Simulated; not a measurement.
# W4Al4B4, PBE: a self-consistent calculation at fixed positions

Program: an electronic-structure code (development build), plane waves with its own PAW datasets. The cell is a slab in vacuum. It was generated, and needn't be a real material.

## Input

Lengths are in Å, energies in eV and positions fractional. Keys for the starting density, mixing and convergence are left out.

```yaml
crystal:
  lattice:
    - [7.226182, 0.0, 0.0]
    - [0.723616, -3.112297, 0.0]
    - [0.0, 0.0, 13.695765]
  atoms:
    - { symbol: W, position: [0.181078, 0.897748, 0.171747] }
    - { symbol: W, position: [0.181392, 0.898025, 0.399232] }
    - { symbol: W, position: [0.823854, 0.084468, 0.057986] }
    - { symbol: W, position: [0.829693, 0.070614, 0.28599] }
    - { symbol: Al, position: [0.404574, 0.302535, 0.058876] }
    - { symbol: Al, position: [0.405689, 0.302453, 0.284548] }
    - { symbol: Al, position: [0.612182, 0.699779, 0.170437] }
    - { symbol: Al, position: [0.614231, 0.68271, 0.400176] }
    - { symbol: B, position: [0.068045, 0.467616, 0.057026] }
    - { symbol: B, position: [0.081288, 0.463051, 0.284398] }
    - { symbol: B, position: [0.939184, 0.530341, 0.171803] }
    - { symbol: B, position: [0.937645, 0.526859, 0.397413] }
kpoints:
  mp_grid: { grid: [3, 6, 1], shift: [0.0, 0.5, 0.0] }
magnetization:
  spin_polarized: false
scf:
  occupations: { method: fermi_dirac }
  lower_state_search: "off"
hamiltonian:
  pseudopotentials: { kind: paw }
  xc: pbe
basis:
  ecutwfc: 420
```

## Result

- Free energy: -44308.3343 eV per cell, -3692.3612 eV per atom (its zero depends on the PAW datasets)
- Energy extrapolated to zero smearing: -44308.2017 eV per cell
- Valence electrons: 80
- k-points at the start of the run: 9
- Spin: not polarised

Electrons near each atom are the smooth valence density's integral over a sphere (radii in Å: W 1.40, Al 1.40, B 1.15). The spheres may overlap, only waves up to 11 Å⁻¹ are summed, and the values aren't ionic charges.

| Atom | Electrons |
|---|---|
| W 1 | 12.73 |
| W 2 | 12.33 |
| W 3 | 12.35 |
| W 4 | 12.72 |
| Al 5 | 2.13 |
| Al 6 | 2.52 |
| Al 7 | 2.57 |
| Al 8 | 2.14 |
| B 9 | 2.90 |
| B 10 | 3.35 |
| B 11 | 3.35 |
| B 12 | 2.95 |

Long-wave Fourier components of the smooth valence density, as its integral over the cell times exp(-iG·r), in electrons:

| h k l | d, Å | Re | Im |
|---|---|---|---|
| 0 0 1 | 13.696 | 7.30 | -53.8 |
| 1 0 0 | 7.038 | 24.0 | -0.52 |
| 0 0 2 | 6.848 | -7.09 | -1.94 |
| 1 0 1 | 6.260 | 0.55 | -7.60 |
| 1 0 -1 | 6.260 | 3.90 | 25.4 |
| 1 0 2 | 4.908 | 0.48 | 0.74 |
| 1 0 -2 | 4.908 | -5.31 | 1.59 |
| 0 0 3 | 4.565 | 5.81 | -13.5 |
| 1 0 3 | 3.830 | -2.46 | 7.61 |
| 1 0 -3 | 3.830 | 7.24 | 16.3 |
| 2 0 0 | 3.519 | -15.4 | 0.57 |
| 0 0 4 | 3.424 | -5.62 | -3.37 |
| 2 0 1 | 3.409 | -1.58 | 16.5 |
| 2 0 -1 | 3.409 | -0.92 | -4.89 |

This state isn't known to be the ground state.
